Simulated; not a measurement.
# Ba2Te6Y2Ag2, r2SCAN: a self-consistent calculation at fixed positions

Program: an electronic-structure code (development build), plane waves with its own PAW datasets. The cell is a crystal's, with a point defect. It was generated, and needn't be a real material.

## Input

Lengths are in Å, energies in eV and positions fractional. Keys for the starting density, mixing and convergence are left out.

```yaml
crystal:
  lattice:
    - [4.520442, -0.000621, 0.007221]
    - [2.261252, -7.509533, 0.001351]
    - [-0.018282, -0.003448, -11.416221]
  atoms:
    - { symbol: Ba, position: [0.718504, 0.49481, 0.763822] }
    - { symbol: Ba, position: [0.229727, 0.558325, 0.247897] }
    - { symbol: Te, position: [0.975769, 0.011973, 0.978663] }
    - { symbol: "Y", position: [0.994375, 0.004489, 0.498729] }
    - { symbol: Ag, position: [0.52946, 0.044765, 0.736186] }
    - { symbol: Ag, position: [0.515217, 0.938848, 0.253588] }
    - { symbol: "Y", position: [0.374977, 0.266954, 0.960686] }
    - { symbol: Te, position: [0.640141, 0.686818, 0.449291] }
    - { symbol: Te, position: [0.727624, 0.674798, 0.02901] }
    - { symbol: Te, position: [0.395847, 0.29296, 0.565905] }
    - { symbol: Te, position: [0.055367, 0.819118, 0.75845] }
    - { symbol: Te, position: [0.967502, 0.151012, 0.264559] }
kpoints:
  mp_grid: { grid: [4, 3, 2], shift: [0.0, 0.5, 0.5] }
magnetization:
  spin_polarized: false
scf:
  occupations: { method: fermi_dirac, width: 0.0466 }
  lower_state_search: "off"
hamiltonian:
  pseudopotentials: { kind: paw }
  xc: r2scan
basis:
  ecutwfc: 500
```

## Result

- Free energy: -76835.3132 eV per cell, -6402.9428 eV per atom (its zero depends on the PAW datasets)
- Energy extrapolated to zero smearing: -76835.2874 eV per cell
- Valence electrons: 176
- k-points at the start of the run: 12
- Spin: not polarised

Electrons near each atom are the smooth valence density's integral over a sphere (radii in Å: Ba 1.40, Te 1.40, Y 1.40, Ag 1.40). The spheres may overlap, only waves up to 11 Å⁻¹ are summed, and the values aren't ionic charges.

| Atom | Electrons |
|---|---|
| Ba 1 | 7.41 |
| Ba 2 | 7.36 |
| Te 3 | 14.16 |
| Y 4 | 8.70 |
| Ag 5 | 18.16 |
| Ag 6 | 18.06 |
| Y 7 | 8.81 |
| Te 8 | 14.18 |
| Te 9 | 14.14 |
| Te 10 | 14.19 |
| Te 11 | 14.26 |
| Te 12 | 14.24 |

Long-wave Fourier components of the smooth valence density, as its integral over the cell times exp(-iG·r), in electrons:

| h k l | d, Å | Re | Im |
|---|---|---|---|
| 0 0 1 | 11.416 | -0.35 | 3.01 |
| 0 1 0 | 7.509 | 39.0 | 7.44 |
| 0 1 1 | 6.275 | 7.53 | 5.77 |
| 0 1 -1 | 6.272 | -0.76 | 4.34 |
| 0 0 2 | 5.708 | -12.2 | 3.80 |
| 0 1 2 | 4.546 | -31.4 | 2.86 |
| 0 1 -2 | 4.543 | -15.1 | -4.70 |
| 1 1 0 | 4.329 | -13.9 | 2.81 |
| 1 0 0 | 4.328 | -12.6 | 13.8 |
| 1 1 -1 | 4.052 | 29.0 | -3.26 |
| 1 0 -1 | 4.051 | 11.4 | 8.69 |
| 1 1 1 | 4.044 | -25.9 | 2.23 |
| 1 0 1 | 4.043 | 18.5 | 3.17 |
| 0 0 3 | 3.805 | 12.9 | 4.54 |

This state isn't known to be the ground state.
